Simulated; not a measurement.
# SnTiNi, HSE06: a self-consistent calculation at fixed positions

Program: an electronic-structure code (development build), plane waves with its own PAW datasets. The cell is a known structure type with other elements put in, at an estimated volume. It was generated, and needn't be a real material.

## Input

Lengths are in Å, energies in eV and positions fractional. Keys for the starting density, mixing and convergence are left out.

```yaml
crystal:
  lattice:
    - [0.0, 2.957192, 2.957192]
    - [2.957192, 0.0, 2.957192]
    - [2.957192, 2.957192, 0.0]
  atoms:
    - { symbol: Sn, position: [0.5, 0.5, 0.5] }
    - { symbol: Ti, position: [0.0, 0.0, 0.0] }
    - { symbol: Ni, position: [0.25, 0.25, 0.25] }
kpoints:
  mp_grid: { grid: [3, 3, 3], shift: [0, 0, 0] }
magnetization:
  spin_polarized: false
scf:
  occupations: { method: fermi_dirac }
hamiltonian:
  pseudopotentials: { kind: paw }
  xc: hse06
basis:
  ecutwfc: 420
```

## Result

The hybrid ran on the mesh above. Its free energy and density were then corrected to a 5×5×5 mesh, by adding the change that a PBE run showed between the two meshes.

- Free energy: -14366.7694 eV per cell, -4788.9231 eV per atom (its zero depends on the PAW datasets)
- Valence electrons: 44
- k-points at the start of the run: 4
- Spin: not polarised

Electrons near each atom are the smooth valence density's integral over a sphere (radii in Å: Sn 1.40, Ti 1.40, Ni 1.38). The spheres may overlap, only waves up to 11 Å⁻¹ are summed, and the values aren't ionic charges.

| Atom | Electrons |
|---|---|
| Sn 1 | 12.63 |
| Ti 2 | 10.84 |
| Ni 3 | 18.20 |

Long-wave Fourier components of the smooth valence density, as its integral over the cell times exp(-iG·r), in electrons:

| h k l | d, Å | Re | Im |
|---|---|---|---|
| 0 0 1 | 3.415 | -1.16 | -14.5 |
| 0 1 0 | 3.415 | -1.16 | -14.5 |
| 1 0 0 | 3.415 | -1.16 | -14.5 |
| 1 1 1 | 3.415 | -1.16 | 14.5 |
| 0 1 1 | 2.957 | 1.56 | 0.00 |
| 1 0 1 | 2.957 | 1.56 | 0.00 |
| 1 1 0 | 2.957 | 1.56 | 0.00 |
| 0 1 -1 | 2.091 | 21.4 | 0.00 |
| 1 0 -1 | 2.091 | 21.4 | 0.00 |
| 1 1 2 | 2.091 | 21.4 | 0.00 |
| 1 -1 0 | 2.091 | 21.4 | 0.00 |
| 1 2 1 | 2.091 | 21.4 | 0.00 |
| 2 1 1 | 2.091 | 21.4 | 0.00 |
| 0 1 2 | 1.783 | -0.33 | 9.34 |

This state isn't known to be the ground state.
